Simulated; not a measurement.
# Y2O4Cu2, r2SCAN +U with spin-orbit coupling: a self-consistent calculation at fixed positions

Program: an electronic-structure code (development build), plane waves with its own PAW datasets. The cell is strained, with displaced atoms. It was generated, and needn't be a real material.

## Input

Lengths are in Å, energies in eV and positions fractional. Keys for the starting density, mixing and convergence are left out.

```yaml
crystal:
  lattice:
    - [1.801934, 3.129536, 0.014942]
    - [-1.809166, 3.133711, 0.009486]
    - [0.017583, 0.045447, 11.603884]
  atoms:
    - { symbol: "Y", position: [0.996768, 0.004335, 0.002953] }
    - { symbol: "Y", position: [0.006377, 3.3e-05, 0.499045] }
    - { symbol: O, position: [0.333903, 0.333104, 0.089558] }
    - { symbol: O, position: [0.672453, 0.665487, 0.591768] }
    - { symbol: O, position: [0.329548, 0.327177, 0.410587] }
    - { symbol: O, position: [0.668323, 0.662876, 0.907639] }
    - { symbol: Cu, position: [0.335414, 0.334204, 0.248282], spin: 1, spin_axis: [0.00152, 0.00392, 0.99999] }
    - { symbol: Cu, position: [0.65777, 0.666637, 0.749438], spin: 1, spin_axis: [0.00152, 0.00392, 0.99999] }
kpoints:
  mp_grid: { grid: [6, 6, 2], shift: [0.5, 0.0, 0.0] }
magnetization:
  noncollinear: true
  spin_orbit: true
scf:
  occupations: { method: fermi_dirac }
hamiltonian:
  pseudopotentials: { kind: paw_fr }
  xc: r2scan
  hubbard:
    projectors: all-electron-ortho-atomic
    sites: [{ species: Cu, l: d, u_eff: 1.48 }]
basis:
  ecutwfc: 500
```

## Result

- Free energy: -23253.0661 eV per cell, -2906.6333 eV per atom (its zero depends on the PAW datasets)
- Energy extrapolated to zero smearing: -23253.0661 eV per cell
- Valence electrons: 84
- k-points at the start of the run: 72
- Spin: spinor wavefunctions, with every site's spin moment under 0.01 μB

Electrons near each atom are the smooth valence density's integral over a sphere (radii in Å: Y 1.40, O 0.95, Cu 1.40). The spheres may overlap, only waves up to 11 Å⁻¹ are summed, and the values aren't ionic charges.

| Atom | Electrons |
|---|---|
| Y 1 | 8.81 |
| Y 2 | 8.82 |
| O 3 | 5.75 |
| O 4 | 5.73 |
| O 5 | 5.73 |
| O 6 | 5.73 |
| Cu 7 | 18.85 |
| Cu 8 | 18.97 |

Eigenvalues of the Hubbard occupation matrices (spin and orbital together):

- Cu 7 3d: 0.85 0.85 1.00 1.00 1.00 1.00 1.00 1.00 1.00 1.00
- Cu 8 3d: 0.85 0.85 0.99 0.99 1.00 1.00 1.00 1.00 1.00 1.00

Long-wave Fourier components of the smooth valence density, as the integral over the cell of the density times exp(-iG·r), in electrons:

| h k l | d, Å | Re | Im |
|---|---|---|---|
| 0 0 1 | 11.604 | 0.12 | -0.06 |
| 0 0 2 | 5.802 | -8.45 | -0.69 |
| 0 0 3 | 3.868 | -0.43 | -0.56 |
| 1 1 0 | 3.131 | -12.6 | -0.62 |
| 0 1 0 | 3.131 | -13.3 | -0.28 |
| 1 0 0 | 3.125 | -13.9 | -0.39 |
| 1 1 1 | 3.029 | 34.6 | 0.81 |
| 0 1 1 | 3.024 | -34.0 | -0.57 |
| 1 0 1 | 3.023 | -33.6 | -0.53 |
| 0 1 -1 | 3.022 | 33.5 | -0.01 |
| 1 1 -1 | 3.017 | -33.9 | 0.03 |
| 1 0 -1 | 3.013 | 33.1 | 0.80 |
| 0 0 4 | 2.901 | 27.4 | 0.54 |
| 1 1 2 | 2.765 | 19.3 | 0.18 |

This state isn't known to be the ground state.
